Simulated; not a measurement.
# Bi3Ba2, a composed functional: a self-consistent calculation at fixed positions

Program: an electronic-structure code (development build), plane waves with its own PAW datasets. The cell matches entry 4311686 of the Crystallography Open Database, at 1.027 times its volume per atom.

## Input

Lengths are in Å, energies in eV and positions fractional. Keys for the starting density, mixing and convergence are left out.

```yaml
crystal:
  lattice:
    - [-2.430861, 4.030247, 5.035664]
    - [4.861722, 0.0, 0.0]
    - [2.430861, 4.030247, -5.035664]
  atoms:
    - { symbol: Bi, position: [0.0, 0.0, 0.0] }
    - { symbol: Bi, position: [0.7032, 0.5, 0.7032] }
    - { symbol: Bi, position: [0.2968, 0.5, 0.2968] }
    - { symbol: Ba, position: [0.7245, 0.2245, 0.2755] }
    - { symbol: Ba, position: [0.2755, 0.7755, 0.7245] }
kpoints:
  mp_grid: { grid: [3, 4, 3], shift: [0.0, 0.0, 0.0] }
magnetization:
  spin_polarized: false
scf:
  occupations: { method: fermi_dirac }
  lower_state_search: "off"
hamiltonian:
  pseudopotentials: { kind: paw }
  xc: { exchange: rpbe, correlation: lyp }
basis:
  ecutwfc: 420
```

## Result

- Free energy: -49101.1223 eV per cell, -9820.2245 eV per atom (its zero depends on the PAW datasets)
- Energy extrapolated to zero smearing: -49101.0917 eV per cell
- Valence electrons: 65
- k-points at the start of the run: 14
- Spin: not polarised

Electrons near each atom are the smooth valence density's integral over a sphere (radii in Å: Bi 1.40, Ba 1.40). The spheres may overlap, only waves up to 11 Å⁻¹ are summed, and the values aren't ionic charges.

| Atom | Electrons |
|---|---|
| Bi 1 | 12.84 |
| Bi 2 | 12.93 |
| Bi 3 | 12.93 |
| Ba 4 | 7.37 |
| Ba 5 | 7.37 |

Long-wave Fourier components of the smooth valence density, as its integral over the cell times exp(-iG·r), in electrons:

| h k l | d, Å | Re | Im |
|---|---|---|---|
| 0 0 1 | 6.293 | 2.96 | 0.00 |
| 1 0 0 | 6.293 | 2.96 | 0.00 |
| 1 0 -1 | 5.036 | 22.9 | 0.00 |
| 0 1 0 | 4.378 | -9.13 | 0.00 |
| 1 -1 -1 | 4.378 | -9.13 | 0.00 |
| 0 1 1 | 4.163 | 5.91 | 0.00 |
| 1 -1 0 | 4.163 | 5.91 | 0.00 |
| 1 0 1 | 4.030 | 3.50 | 0.00 |
| 0 1 -1 | 3.209 | 20.6 | 0.00 |
| 1 1 0 | 3.209 | 20.6 | 0.00 |
| 1 -1 -2 | 3.209 | 20.6 | 0.00 |
| 2 -1 -1 | 3.209 | 20.6 | 0.00 |
| 0 0 2 | 3.147 | -12.7 | 0.00 |
| 2 0 0 | 3.147 | -12.7 | 0.00 |

This state isn't known to be the ground state.
